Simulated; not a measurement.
# Se2CeRb, r2SCAN +U: a self-consistent calculation at fixed positions

Program: an electronic-structure code (development build), plane waves with its own PAW datasets. The cell is strained, with displaced atoms. It was generated, and needn't be a real material.

## Input

Lengths are in Å, energies in eV and positions fractional. Keys for the starting density, mixing and convergence are left out.

```yaml
crystal:
  lattice:
    - [2.194789, 3.836168, 0.053145]
    - [-2.224635, 3.853399, -0.005083]
    - [-2.110032, 1.340079, 8.038252]
  atoms:
    - { symbol: Se, position: [0.193234, 0.58984, 0.699261] }
    - { symbol: Se, position: [0.686775, 0.516565, 0.30246] }
    - { symbol: Ce, position: [0.534653, 0.912149, 0.500197] }
    - { symbol: Rb, position: [0.994132, 0.926175, 0.040168] }
kpoints:
  mp_grid: { grid: [5, 5, 3], shift: [0.5, 0.5, 0.5] }
magnetization:
  spin_polarized: false
scf:
  occupations: { method: gaussian, width: 0.0149 }
hamiltonian:
  pseudopotentials: { kind: paw }
  xc: r2scan
  hubbard:
    projectors: all-electron-ortho-atomic
    sites: [{ species: Ce, l: f, u_eff: 4.48 }]
basis:
  ecutwfc: 500
```

## Result

- Free energy: -20829.0798 eV per cell, -5207.2699 eV per atom (its zero depends on the PAW datasets)
- Energy extrapolated to zero smearing: -20829.0795 eV per cell
- Valence electrons: 53
- k-points at the start of the run: 38
- Spin: not polarised

Electrons near each atom are the smooth valence density's integral over a sphere (radii in Å: Se 1.40, Ce 1.40, Rb 1.40). The spheres may overlap, only waves up to 11 Å⁻¹ are summed, and the values aren't ionic charges.

| Atom | Electrons |
|---|---|
| Se 1 | 15.14 |
| Se 2 | 15.25 |
| Ce 3 | 9.32 |
| Rb 4 | 7.47 |

Eigenvalues of the Hubbard occupation matrices (for one spin):

- Ce 3 4f: 0.00 0.01 0.01 0.01 0.01 0.02 0.50

Long-wave Fourier components of the smooth valence density, as its integral over the cell times exp(-iG·r), in electrons:

| h k l | d, Å | Re | Im |
|---|---|---|---|
| 0 0 1 | 8.057 | -12.3 | -1.85 |
| 0 0 2 | 4.028 | -8.99 | -2.49 |
| 1 1 0 | 3.789 | 5.03 | 0.77 |
| 1 0 0 | 3.788 | -1.23 | 1.39 |
| 0 1 1 | 3.787 | 2.18 | -2.94 |
| 0 1 0 | 3.681 | -12.9 | 13.5 |
| 1 1 1 | 3.677 | -13.9 | 2.35 |
| 1 0 -1 | 3.610 | -10.7 | -8.42 |
| 1 0 1 | 3.270 | 30.2 | 5.95 |
| 1 1 -1 | 3.225 | 27.4 | 5.70 |
| 0 1 2 | 3.219 | 28.6 | -4.64 |
| 0 1 -1 | 3.033 | 10.2 | -3.53 |
| 1 1 2 | 3.028 | 8.43 | -1.25 |
| 1 0 -2 | 2.955 | 11.6 | 8.16 |

This state isn't known to be the ground state.
